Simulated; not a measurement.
# Rb3F6Tl, r2SCAN: a self-consistent calculation at fixed positions

Program: an electronic-structure code (development build), plane waves with its own PAW datasets. The cell is strained, with displaced atoms. It was generated, and needn't be a real material.

## Input

Lengths are in Å, energies in eV and positions fractional. Keys for the starting density, mixing and convergence are left out.

```yaml
crystal:
  lattice:
    - [0.001773, 6.16155, -0.154173]
    - [6.247305, 0.001773, 0.045604]
    - [3.091611, 3.192982, -4.980172]
  atoms:
    - { symbol: Rb, position: [0.470817, 0.474287, 0.015165] }
    - { symbol: F, position: [0.229343, 0.199535, 0.568065] }
    - { symbol: F, position: [0.789255, 0.81709, 0.403911] }
    - { symbol: Rb, position: [0.736729, 0.236344, 0.508441] }
    - { symbol: Rb, position: [0.255146, 0.745831, 0.501417] }
    - { symbol: F, position: [0.999475, 0.292142, 0.995654] }
    - { symbol: F, position: [0.320973, 0.011863, 0.00705] }
    - { symbol: F, position: [0.985705, 0.695993, 0.996804] }
    - { symbol: F, position: [0.685573, 0.998848, 0.025313] }
    - { symbol: Tl, position: [0.005834, 0.011052, 0.990401] }
kpoints:
  mp_grid: { grid: [4, 4, 4], shift: [0.5, 0.5, 0.5] }
magnetization:
  spin_polarized: false
scf:
  occupations: { method: gaussian, width: 0.0423 }
  lower_state_search: "off"
hamiltonian:
  pseudopotentials: { kind: paw }
  xc: r2scan
basis:
  ecutwfc: 500
```

## Result

- Free energy: -26155.4012 eV per cell, -2615.5401 eV per atom (its zero depends on the PAW datasets)
- Energy extrapolated to zero smearing: -26155.4012 eV per cell
- Valence electrons: 82
- k-points at the start of the run: 32
- Spin: not polarised

Electrons near each atom are the smooth valence density's integral over a sphere (radii in Å: Rb 1.40, F 0.96, Tl 1.40). The spheres may overlap, only waves up to 11 Å⁻¹ are summed, and the values aren't ionic charges.

| Atom | Electrons |
|---|---|
| Rb 1 | 7.44 |
| F 2 | 6.76 |
| F 3 | 6.77 |
| Rb 4 | 7.48 |
| Rb 5 | 7.49 |
| F 6 | 6.92 |
| F 7 | 6.79 |
| F 8 | 6.80 |
| F 9 | 6.86 |
| Tl 10 | 12.67 |

Long-wave Fourier components of the smooth valence density, as its integral over the cell times exp(-iG·r), in electrons:

| h k l | d, Å | Re | Im |
|---|---|---|---|
| 1 0 1 | 5.335 | 16.8 | 1.29 |
| 0 1 0 | 5.308 | 18.1 | -2.54 |
| 0 1 1 | 5.241 | 14.6 | -2.49 |
| 1 0 0 | 5.111 | 13.0 | -1.01 |
| 0 0 1 | 4.921 | 18.1 | -1.66 |
| 1 1 1 | 4.387 | 6.49 | 0.50 |
| 1 -1 0 | 4.383 | 7.69 | 0.57 |
| 1 -1 1 | 3.346 | 5.97 | -0.76 |
| 1 1 2 | 3.315 | 3.43 | 0.87 |
| 1 1 0 | 3.236 | 1.87 | 2.55 |
| 1 -1 -1 | 3.204 | 2.23 | 0.80 |
| 0 2 1 | 3.123 | 33.4 | -1.86 |
| 2 0 1 | 3.078 | 34.5 | 3.32 |
| 1 0 2 | 2.954 | 2.04 | 1.42 |

This state isn't known to be the ground state.
